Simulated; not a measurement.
# Mn2O4, B3LYP: a self-consistent calculation at fixed positions

Program: an electronic-structure code (development build), plane waves with its own PAW datasets. The cell is a known structure type with other elements put in, at an estimated volume. It was generated, and needn't be a real material.

## Input

Lengths are in Å, energies in eV and positions fractional. Keys for the starting density, mixing and convergence are left out.

```yaml
crystal:
  lattice:
    - [4.688451, 0.0, 0.0]
    - [0.0, 4.688451, 0.0]
    - [0.0, 0.0, 2.932761]
  atoms:
    - { symbol: Mn, position: [0.0, 0.0, 0.0], spin: 4.5 }
    - { symbol: Mn, position: [0.5, 0.5, 0.5], spin: -4.5 }
    - { symbol: O, position: [0.2924, 0.2924, 0.0], spin: 0.0 }
    - { symbol: O, position: [0.2076, 0.7924, 0.5], spin: 0.0 }
    - { symbol: O, position: [0.7076, 0.7076, 0.0], spin: 0.0 }
    - { symbol: O, position: [0.7924, 0.2076, 0.5], spin: 0.0 }
kpoints:
  mp_grid: { grid: [4, 4, 6], shift: [0, 0, 0] }
magnetization:
  spin_polarized: true
scf:
  occupations: { method: fermi_dirac }
hamiltonian:
  pseudopotentials: { kind: paw }
  xc: b3lyp
basis:
  ecutwfc: 420
```

## Result

- Free energy: -10086.0928 eV per cell, -1681.0155 eV per atom (its zero depends on the PAW datasets)
- Energy extrapolated to zero smearing: -10086.0928 eV per cell
- Valence electrons: 54
- k-points at the start of the run: 28
- Spin: collinear
- Total spin moment of the cell: about 0.0 μB

Electrons near each atom are the smooth valence density's integral over a sphere (radii in Å: Mn 1.40, O 0.95). The spheres may overlap, only waves up to 11 Å⁻¹ are summed, and the values aren't ionic charges. The spin moments are the program's own, from other spheres that don't overlap.

| Atom | Electrons | Spin moment, μB |
|---|---|---|
| Mn 1 | 14.88 | 2.66 |
| Mn 2 | 14.88 | -2.66 |
| O 3 | 5.65 | 0.03 |
| O 4 | 5.65 | -0.03 |
| O 5 | 5.65 | 0.03 |
| O 6 | 5.65 | -0.03 |

Long-wave Fourier components of the smooth valence density, as its integral over the cell times exp(-iG·r), in electrons:

| h k l | d, Å | Re | Im |
|---|---|---|---|
| 1 1 0 | 3.315 | 22.5 | 0.00 |
| 1 -1 0 | 3.315 | 22.5 | 0.00 |
| 0 1 1 | 2.486 | 13.8 | 0.00 |
| 0 1 -1 | 2.486 | 13.8 | 0.00 |
| 1 0 1 | 2.486 | 13.8 | 0.00 |
| 1 0 -1 | 2.486 | 13.8 | 0.00 |
| 0 2 0 | 2.344 | 4.64 | 0.00 |
| 2 0 0 | 2.344 | 4.64 | 0.00 |
| 1 1 1 | 2.197 | -12.7 | 0.00 |
| 1 1 -1 | 2.197 | -12.7 | 0.00 |
| 1 -1 1 | 2.197 | 12.7 | 0.00 |
| 1 -1 -1 | 2.197 | 12.7 | 0.00 |
| 1 2 0 | 2.097 | 6.33 | 0.00 |
| 1 -2 0 | 2.097 | -6.33 | 0.00 |

This state isn't known to be the ground state.
